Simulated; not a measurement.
# CsRb3Se6Ge2, PBE: a self-consistent calculation at fixed positions

Program: an electronic-structure code (development build), plane waves with its own PAW datasets. The cell is a crystal's, with a point defect. It was generated, and needn't be a real material.

## Input

Lengths are in Å, energies in eV and positions fractional. Keys for the starting density, mixing and convergence are left out.

```yaml
crystal:
  lattice:
    - [0.002792, 7.185379, -0.017555]
    - [6.991676, -3.589972, 0.012908]
    - [-1.313407, 3.612452, -8.302943]
  atoms:
    - { symbol: Cs, position: [0.838884, 0.442864, 0.801851] }
    - { symbol: Rb, position: [0.173807, 0.561527, 0.181278] }
    - { symbol: Se, position: [0.116588, 0.815125, 0.596976] }
    - { symbol: Se, position: [0.881557, 0.180655, 0.403381] }
    - { symbol: Ge, position: [0.128732, 0.040606, 0.802613] }
    - { symbol: Ge, position: [0.854572, 0.942933, 0.189981] }
    - { symbol: Se, position: [0.293443, 0.007281, 0.00486] }
    - { symbol: Se, position: [0.700992, 0.994382, 0.990844] }
    - { symbol: Rb, position: [0.566532, 0.798107, 0.644406] }
    - { symbol: Rb, position: [0.390632, 0.192494, 0.381225] }
    - { symbol: Se, position: [0.29127, 0.361582, 0.779254] }
    - { symbol: Se, position: [0.694582, 0.623633, 0.225525] }
kpoints:
  mp_grid: { grid: [3, 3, 2], shift: [0.0, 0.5, 0.0] }
magnetization:
  spin_polarized: false
scf:
  occupations: { method: fermi_dirac, width: 0.0214 }
hamiltonian:
  pseudopotentials: { kind: paw }
  xc: pbe
basis:
  ecutwfc: 420
```

## Result

- Free energy: -56886.5640 eV per cell, -4740.5470 eV per atom (its zero depends on the PAW datasets)
- Energy extrapolated to zero smearing: -56886.5640 eV per cell
- Valence electrons: 160
- k-points at the start of the run: 10
- Spin: not polarised

Electrons near each atom are the smooth valence density's integral over a sphere (radii in Å: Cs 1.40, Rb 1.40, Se 1.40, Ge 1.40). The spheres may overlap, only waves up to 11 Å⁻¹ are summed, and the values aren't ionic charges.

| Atom | Electrons |
|---|---|
| Cs 1 | 6.70 |
| Rb 2 | 7.45 |
| Se 3 | 15.20 |
| Se 4 | 15.08 |
| Ge 5 | 13.10 |
| Ge 6 | 12.95 |
| Se 7 | 14.88 |
| Se 8 | 14.88 |
| Rb 9 | 7.44 |
| Rb 10 | 7.46 |
| Se 11 | 15.09 |
| Se 12 | 15.04 |

Long-wave Fourier components of the smooth valence density, as its integral over the cell times exp(-iG·r), in electrons:

| h k l | d, Å | Re | Im |
|---|---|---|---|
| 0 0 1 | 8.293 | 14.7 | 1.45 |
| 0 1 0 | 6.906 | 37.1 | 0.77 |
| 1 -1 1 | 6.106 | 18.2 | 0.36 |
| 1 0 0 | 6.094 | 15.4 | -1.88 |
| 1 0 1 | 5.822 | 27.2 | 1.75 |
| 1 -1 0 | 5.800 | 23.6 | 0.80 |
| 0 1 -1 | 5.772 | 8.42 | -0.95 |
| 0 1 1 | 4.939 | 22.8 | 2.84 |
| 1 -1 2 | 4.344 | -46.0 | 0.64 |
| 1 0 -1 | 4.327 | -47.6 | -0.56 |
| 0 0 2 | 4.147 | -15.0 | -0.61 |
| 1 0 2 | 4.043 | -7.16 | -0.80 |
| 1 -1 -1 | 4.025 | -5.09 | 1.75 |
| 1 1 0 | 3.891 | 1.12 | -0.34 |

This state isn't known to be the ground state.
